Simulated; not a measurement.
# Pb2Au2, PBE: a self-consistent calculation at fixed positions

Program: an electronic-structure code (development build), plane waves with its own PAW datasets. The cell is a known structure type with other elements put in, at an estimated volume. It was generated, and needn't be a real material.

## Input

Lengths are in Å, energies in eV and positions fractional. Keys for the starting density, mixing and convergence are left out.

```yaml
crystal:
  lattice:
    - [4.437963, 0.0, 0.0]
    - [0.0, 4.437963, 0.0]
    - [0.0, 0.0, 5.62097]
  atoms:
    - { symbol: Pb, position: [0.0, 0.5, 0.2336] }
    - { symbol: Pb, position: [0.5, 0.0, 0.7664] }
    - { symbol: Au, position: [0.0, 0.0, 0.0] }
    - { symbol: Au, position: [0.5, 0.5, 0.0] }
kpoints:
  mp_grid: { grid: [4, 4, 3], shift: [0.0, 0.0, 0.5] }
magnetization:
  spin_polarized: false
scf:
  occupations: { method: gaussian, width: 0.0681 }
  lower_state_search: "off"
hamiltonian:
  pseudopotentials: { kind: paw }
  xc: pbe
basis:
  ecutwfc: 420
```

## Result

- Free energy: -50108.7404 eV per cell, -12527.1851 eV per atom (its zero depends on the PAW datasets)
- Energy extrapolated to zero smearing: -50108.7391 eV per cell
- Valence electrons: 66
- k-points at the start of the run: 12
- Spin: not polarised

Electrons near each atom are the smooth valence density's integral over a sphere (radii in Å: Pb 1.40, Au 1.40). The spheres may overlap, only waves up to 11 Å⁻¹ are summed, and the values aren't ionic charges.

| Atom | Electrons |
|---|---|
| Pb 1 | 12.34 |
| Pb 2 | 12.34 |
| Au 3 | 18.17 |
| Au 4 | 18.17 |

Long-wave Fourier components of the smooth valence density, as its integral over the cell times exp(-iG·r), in electrons:

| h k l | d, Å | Re | Im |
|---|---|---|---|
| 0 0 1 | 5.621 | 35.0 | 0.00 |
| 0 1 1 | 3.483 | 0.00 | 17.0 |
| 0 1 -1 | 3.483 | 0.00 | -17.0 |
| 1 0 1 | 3.483 | 0.00 | -17.0 |
| 1 0 -1 | 3.483 | 0.00 | 17.0 |
| 1 1 0 | 3.138 | 8.66 | 0.00 |
| 1 -1 0 | 3.138 | 8.66 | 0.00 |
| 0 0 2 | 2.811 | 8.35 | 0.00 |
| 1 1 1 | 2.740 | 20.1 | 0.00 |
| 1 1 -1 | 2.740 | 20.1 | 0.00 |
| 1 -1 1 | 2.740 | 20.1 | 0.00 |
| 1 -1 -1 | 2.740 | 20.1 | 0.00 |
| 0 1 2 | 2.374 | 0.00 | 2.26 |
| 0 1 -2 | 2.374 | 0.00 | -2.26 |

This state isn't known to be the ground state.
